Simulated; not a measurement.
# NbCrF6, PBE +U with spin-orbit coupling: a self-consistent calculation at fixed positions

Program: an electronic-structure code (development build), plane waves with its own PAW datasets. The cell is strained, with displaced atoms. It was generated, and needn't be a real material.

## Input

Lengths are in Å, energies in eV and positions fractional. Keys for the starting density, mixing and convergence are left out.

```yaml
crystal:
  lattice:
    - [-0.081001, 5.526097, 0.024938]
    - [5.422598, -0.081001, -0.205306]
    - [2.827423, 2.703523, -4.310941]
  atoms:
    - { symbol: Nb, position: [0.026099, 0.991019, 0.975125], spin: 1, spin_axis: [0.4857, 0.46442, -0.74055] }
    - { symbol: Cr, position: [0.471166, 0.565485, 0.951297], spin: -3, spin_axis: [0.4857, 0.46442, -0.74055] }
    - { symbol: F, position: [0.225884, 0.254465, 0.977033] }
    - { symbol: F, position: [0.257574, 0.775196, 0.980986] }
    - { symbol: F, position: [0.768756, 0.750486, 0.977467] }
    - { symbol: F, position: [0.800143, 0.261982, 0.969438] }
    - { symbol: F, position: [0.222282, 0.234667, 0.540714] }
    - { symbol: F, position: [0.767041, 0.761351, 0.446584] }
kpoints:
  mp_grid: { grid: [4, 4, 4], shift: [0.0, 0.0, 0.0] }
magnetization:
  noncollinear: true
  spin_orbit: true
scf:
  occupations: { method: fermi_dirac, width: 0.0568 }
hamiltonian:
  pseudopotentials: { kind: paw_fr }
  xc: pbe
  hubbard:
    projectors: all-electron-ortho-atomic
    sites: [{ species: Cr, l: d, u_eff: 5.97 }]
basis:
  ecutwfc: 420
```

## Result

- Free energy: -12781.1491 eV per cell, -1597.6436 eV per atom (its zero depends on the PAW datasets)
- Energy extrapolated to zero smearing: -12781.1159 eV per cell
- Valence electrons: 69
- k-points at the start of the run: 64
- Spin: spinor wavefunctions
- Total spin moment of the cell: about (1.9, -2.6, 0.3) μB

Electrons near each atom are the smooth valence density's integral over a sphere (radii in Å: Nb 1.40, Cr 1.40, F 0.96). The spheres may overlap, only waves up to 11 Å⁻¹ are summed, and the values aren't ionic charges. The spin moments are the program's own, under a smooth weight round each atom that overlaps its neighbours', so an atom can show some of a neighbour's spin and they needn't add up to the total.

| Atom | Electrons | Spin moment (x, y, z), μB |
|---|---|---|
| Nb 1 | 13.14 | -0.46, 0.24, -0.04 |
| Cr 2 | 13.88 | 2.23, -2.53, 0.31 |
| F 3 | 6.87 | 0.03, -0.07, 0.01 |
| F 4 | 7.03 | 0.19, -0.28, 0.03 |
| F 5 | 6.82 | 0.04, -0.09, 0.01 |
| F 6 | 6.75 | -0.05, 0.02, -0.01 |
| F 7 | 6.79 | -0.03, 0.00, 0.00 |
| F 8 | 6.75 | 0.03, -0.06, 0.01 |

Eigenvalues of the Hubbard occupation matrices (spin and orbital together):

- Cr 2 3d: 0.02 0.04 0.06 0.06 0.11 0.21 0.97 0.98 0.98 0.99

Long-wave Fourier components of the smooth valence density, as its integral over the cell times exp(-iG·r), in electrons:

| h k l | d, Å | Re | Im |
|---|---|---|---|
| 0 1 1 | 4.715 | 1.40 | 3.20 |
| 1 0 0 | 4.635 | 3.20 | -3.58 |
| 1 0 1 | 4.604 | 4.19 | -4.84 |
| 0 1 0 | 4.405 | 0.20 | 4.85 |
| 0 0 1 | 4.212 | 31.7 | 7.87 |
| 1 -1 0 | 3.922 | 29.3 | 5.60 |
| 1 1 1 | 3.810 | 30.9 | -1.22 |
| 1 -1 -1 | 2.959 | 5.07 | 1.57 |
| 1 1 2 | 2.895 | 5.39 | 0.58 |
| 1 -1 1 | 2.789 | 1.33 | 6.87 |
| 2 0 1 | 2.762 | 3.47 | 5.98 |
| 1 1 0 | 2.761 | 4.04 | -6.23 |
| 0 2 1 | 2.705 | 3.13 | -2.49 |
| 0 1 2 | 2.572 | -6.79 | 0.21 |

This state isn't known to be the ground state.
